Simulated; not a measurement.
# Li2Mn2N4, PBE: a self-consistent calculation at fixed positions

Program: an electronic-structure code (development build), plane waves with its own PAW datasets. The cell is a known structure type with other elements put in, at an estimated volume. It was generated, and needn't be a real material.

## Input

Lengths are in Å, energies in eV and positions fractional. Keys for the starting density, mixing and convergence are left out.

```yaml
crystal:
  lattice:
    - [4.64431084, 0.0, 0.0]
    - [0.0, 5.83644746, 0.0]
    - [0.0, 0.0, 2.85037704]
  atoms:
    - { symbol: Li, position: [0.25, 0.111, 0.25] }
    - { symbol: Li, position: [0.75, 0.889, 0.75] }
    - { symbol: Mn, position: [0.25, 0.6324, 0.25], spin: 4.5, spin_axis: [0.0, 0.0, 1.0] }
    - { symbol: Mn, position: [0.75, 0.3676, 0.75], spin: 4.5, spin_axis: [0.0, 0.0, 1.0] }
    - { symbol: "N", position: [0.75, 0.1406, 0.25] }
    - { symbol: "N", position: [0.25, 0.8594, 0.75] }
    - { symbol: "N", position: [0.75, 0.5993, 0.25] }
    - { symbol: "N", position: [0.25, 0.4007, 0.75] }
kpoints:
  mp_grid: { grid: [4, 3, 6], shift: [0.5, 0.0, 0.0] }
magnetization:
  noncollinear: true
  spin_orbit: false
scf:
  occupations: { method: fermi_dirac }
hamiltonian:
  pseudopotentials: { kind: paw }
  xc: pbe
basis:
  ecutwfc: 420
```

## Result

- Free energy: -9743.3841 eV per cell, -1217.9230 eV per atom (its zero depends on the PAW datasets)
- Energy extrapolated to zero smearing: -9743.3200 eV per cell
- Valence electrons: 56
- k-points at the start of the run: 16
- Spin: spinor wavefunctions
- Total spin moment of the cell: about (0.0, 0.0, 4.1) μB

Electrons near each atom are the smooth valence density's integral over a sphere (radii in Å: Li 1.40, Mn 1.40, N 1.02). The spheres may overlap, only waves up to 11 Å⁻¹ are summed, and the values aren't ionic charges. The spin moments are the program's own, under a smooth weight round each atom that overlaps its neighbours', so an atom can show some of a neighbour's spin and they needn't add up to the total.

| Atom | Electrons | Spin moment (x, y, z), μB |
|---|---|---|
| Li 1 | 3.32 | 0.00, 0.00, -0.05 |
| Li 2 | 3.32 | 0.00, 0.00, -0.05 |
| Mn 3 | 15.16 | 0.00, 0.00, 2.46 |
| Mn 4 | 15.16 | 0.00, 0.00, 2.46 |
| N 5 | 4.74 | 0.00, 0.00, -0.18 |
| N 6 | 4.74 | 0.00, 0.00, -0.18 |
| N 7 | 4.76 | 0.00, 0.00, 0.05 |
| N 8 | 4.76 | 0.00, 0.00, 0.05 |

Long-wave Fourier components of the smooth valence density, as its integral over the cell times exp(-iG·r), in electrons:

| h k l | d, Å | Re | Im |
|---|---|---|---|
| 0 1 0 | 5.836 | -15.6 | 0.00 |
| 1 1 0 | 3.634 | 15.5 | 0.00 |
| 1 -1 0 | 3.634 | -15.5 | 0.00 |
| 0 2 0 | 2.918 | -0.41 | 0.00 |
| 0 1 1 | 2.561 | 10.3 | 0.00 |
| 0 1 -1 | 2.561 | -10.3 | 0.00 |
| 1 2 0 | 2.471 | -10.5 | 0.00 |
| 1 -2 0 | 2.471 | 10.5 | 0.00 |
| 1 0 1 | 2.429 | -10.1 | 0.00 |
| 1 0 -1 | 2.429 | 10.1 | 0.00 |
| 2 0 0 | 2.322 | -31.0 | 0.00 |
| 1 1 1 | 2.243 | 7.86 | 0.00 |
| 1 1 -1 | 2.243 | -7.86 | 0.00 |
| 1 -1 1 | 2.243 | 7.86 | 0.00 |

This state isn't known to be the ground state.
